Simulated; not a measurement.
# As2Mg2CuO8, a composed functional: a self-consistent calculation at fixed positions

Program: an electronic-structure code (development build), plane waves with its own PAW datasets. The cell is a known structure type with other elements put in, at an estimated volume. It was generated, and needn't be a real material.

## Input

Lengths are in Å, energies in eV and positions fractional. Keys for the starting density, mixing and convergence are left out.

```yaml
crystal:
  lattice:
    - [5.18115059, 0.0, 0.0]
    - [0.38738582, 6.80119634, 0.0]
    - [-2.0295618, -1.74740715, 4.68547101]
  atoms:
    - { symbol: As, position: [0.8647, 0.2761, 0.138] }
    - { symbol: As, position: [0.1353, 0.7239, 0.862] }
    - { symbol: Mg, position: [0.2303, 0.1857, 0.7357] }
    - { symbol: Mg, position: [0.7697, 0.8143, 0.2643] }
    - { symbol: Cu, position: [0.5, 0.5, 0.5] }
    - { symbol: O, position: [0.6336, 0.1554, 0.7986] }
    - { symbol: O, position: [0.3664, 0.8446, 0.2014] }
    - { symbol: O, position: [0.1838, 0.3332, 0.129] }
    - { symbol: O, position: [0.8162, 0.6668, 0.871] }
    - { symbol: O, position: [0.733, 0.5045, 0.2921] }
    - { symbol: O, position: [0.267, 0.4955, 0.7079] }
    - { symbol: O, position: [0.9082, 0.1212, 0.3429] }
    - { symbol: O, position: [0.0918, 0.8788, 0.6571] }
kpoints:
  mp_grid: { grid: [4, 3, 4], shift: [0.0, 0.0, 0.5] }
magnetization:
  spin_polarized: false
scf:
  occupations: { method: gaussian, width: 0.0891 }
  lower_state_search: "off"
hamiltonian:
  pseudopotentials: { kind: paw }
  xc: { exchange: r2scan, correlation: pbesol }
basis:
  ecutwfc: 500
```

## Result

- Free energy: -24795.3361 eV per cell, -1907.3335 eV per atom (its zero depends on the PAW datasets)
- Energy extrapolated to zero smearing: -24795.3184 eV per cell
- Valence electrons: 117
- k-points at the start of the run: 24
- Spin: not polarised

Electrons near each atom are the smooth valence density's integral over a sphere (radii in Å: As 1.40, Mg 1.40, Cu 1.40, O 0.95). The spheres may overlap, only waves up to 11 Å⁻¹ are summed, and the values aren't ionic charges.

| Atom | Electrons |
|---|---|
| As 1 | 16.31 |
| As 2 | 16.31 |
| Mg 3 | 9.35 |
| Mg 4 | 9.35 |
| Cu 5 | 18.69 |
| O 6 | 5.80 |
| O 7 | 5.80 |
| O 8 | 5.79 |
| O 9 | 5.79 |
| O 10 | 5.83 |
| O 11 | 5.83 |
| O 12 | 5.84 |
| O 13 | 5.84 |

Long-wave Fourier components of the smooth valence density, as its integral over the cell times exp(-iG·r), in electrons:

| h k l | d, Å | Re | Im |
|---|---|---|---|
| 0 1 0 | 6.372 | -17.2 | 0.00 |
| 1 0 0 | 4.784 | 6.40 | 0.00 |
| 0 0 1 | 4.686 | -0.59 | 0.00 |
| 0 1 -1 | 4.624 | 17.2 | 0.00 |
| 1 0 -1 | 4.252 | -7.38 | 0.00 |
| 1 1 -1 | 4.016 | 8.28 | 0.00 |
| 1 -1 0 | 3.989 | 11.4 | 0.00 |
| 1 1 0 | 3.681 | 19.4 | 0.00 |
| 0 1 1 | 3.269 | 3.62 | 0.00 |
| 0 2 -1 | 3.207 | -54.5 | 0.00 |
| 1 -1 -1 | 3.197 | -45.2 | 0.00 |
| 0 2 0 | 3.186 | -12.7 | 0.00 |
| 1 2 -1 | 2.912 | 18.6 | 0.00 |
| 1 -1 1 | 2.900 | -9.69 | 0.00 |

This state isn't known to be the ground state.
